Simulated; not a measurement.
# Ni2Nd2Ga4, r2SCAN: a self-consistent calculation at fixed positions

Program: an electronic-structure code (development build), plane waves with its own PAW datasets. The cell is a crystal's, with a point defect. It was generated, and needn't be a real material.

## Input

Lengths are in Å, energies in eV and positions fractional. Keys for the starting density, mixing and convergence are left out.

```yaml
crystal:
  lattice:
    - [4.467328, -0.025845, -0.013839]
    - [2.287807, -8.845724, -0.182808]
    - [0.013644, -0.082777, -4.206679]
  atoms:
    - { symbol: Ni, position: [0.409573, 0.186296, 0.477265] }
    - { symbol: Ni, position: [0.601134, 0.816856, 0.533026] }
    - { symbol: Nd, position: [0.005977, 0.997702, 0.537489] }
    - { symbol: Nd, position: [0.138085, 0.726649, 0.006247] }
    - { symbol: Ga, position: [0.827982, 0.256483, 0.992205] }
    - { symbol: Ga, position: [0.260487, 0.431639, 0.486218] }
    - { symbol: Ga, position: [0.713308, 0.586254, 0.502038] }
    - { symbol: Ga, position: [0.486199, 0.009915, 0.996497] }
kpoints:
  mp_grid: { grid: [4, 2, 4], shift: [0.0, 0.0, 0.5] }
magnetization:
  spin_polarized: true
scf:
  occupations: { method: fermi_dirac }
hamiltonian:
  pseudopotentials: { kind: paw }
  xc: r2scan
basis:
  ecutwfc: 500
```

## Result

- Free energy: -41542.8313 eV per cell, -5192.8539 eV per atom (its zero depends on the PAW datasets)
- Energy extrapolated to zero smearing: -41542.7244 eV per cell
- Valence electrons: 116
- k-points at the start of the run: 16
- Spin: collinear
- Total spin moment of the cell: about 7.3 μB

Electrons near each atom are the smooth valence density's integral over a sphere (radii in Å: Ni 1.38, Nd 1.40, Ga 1.40). The spheres may overlap, only waves up to 11 Å⁻¹ are summed, and the values aren't ionic charges. The spin moments are the program's own, from other spheres that don't overlap.

| Atom | Electrons | Spin moment, μB |
|---|---|---|
| Ni 1 | 17.70 | -0.06 |
| Ni 2 | 17.98 | -0.09 |
| Nd 3 | 11.77 | 3.14 |
| Nd 4 | 11.60 | 3.47 |
| Ga 5 | 11.67 | 0.01 |
| Ga 6 | 12.10 | 0.00 |
| Ga 7 | 12.36 | 0.00 |
| Ga 8 | 12.13 | 0.02 |

Long-wave Fourier components of the smooth valence density, as its integral over the cell times exp(-iG·r), in electrons:

| h k l | d, Å | Re | Im |
|---|---|---|---|
| 0 1 0 | 8.827 | 14.7 | 0.62 |
| 0 2 0 | 4.414 | -8.99 | -3.81 |
| 1 1 0 | 4.343 | -19.6 | 2.05 |
| 1 0 0 | 4.319 | -19.2 | 1.67 |
| 0 0 1 | 4.204 | -30.4 | 2.76 |
| 0 1 1 | 3.855 | 2.10 | 0.08 |
| 0 1 -1 | 3.739 | 11.0 | -6.75 |
| 1 2 0 | 3.578 | 4.95 | -4.34 |
| 1 -1 0 | 3.538 | -0.24 | -0.30 |
| 0 2 1 | 3.106 | -7.83 | -0.99 |
| 1 1 1 | 3.044 | 29.5 | 0.34 |
| 1 0 -1 | 3.018 | 22.1 | 1.16 |
| 1 0 1 | 3.007 | 13.8 | 2.71 |
| 1 1 -1 | 2.997 | 21.7 | -1.58 |

This state isn't known to be the ground state. An open f shell has many self-consistent states, and a run often ends in a higher one.
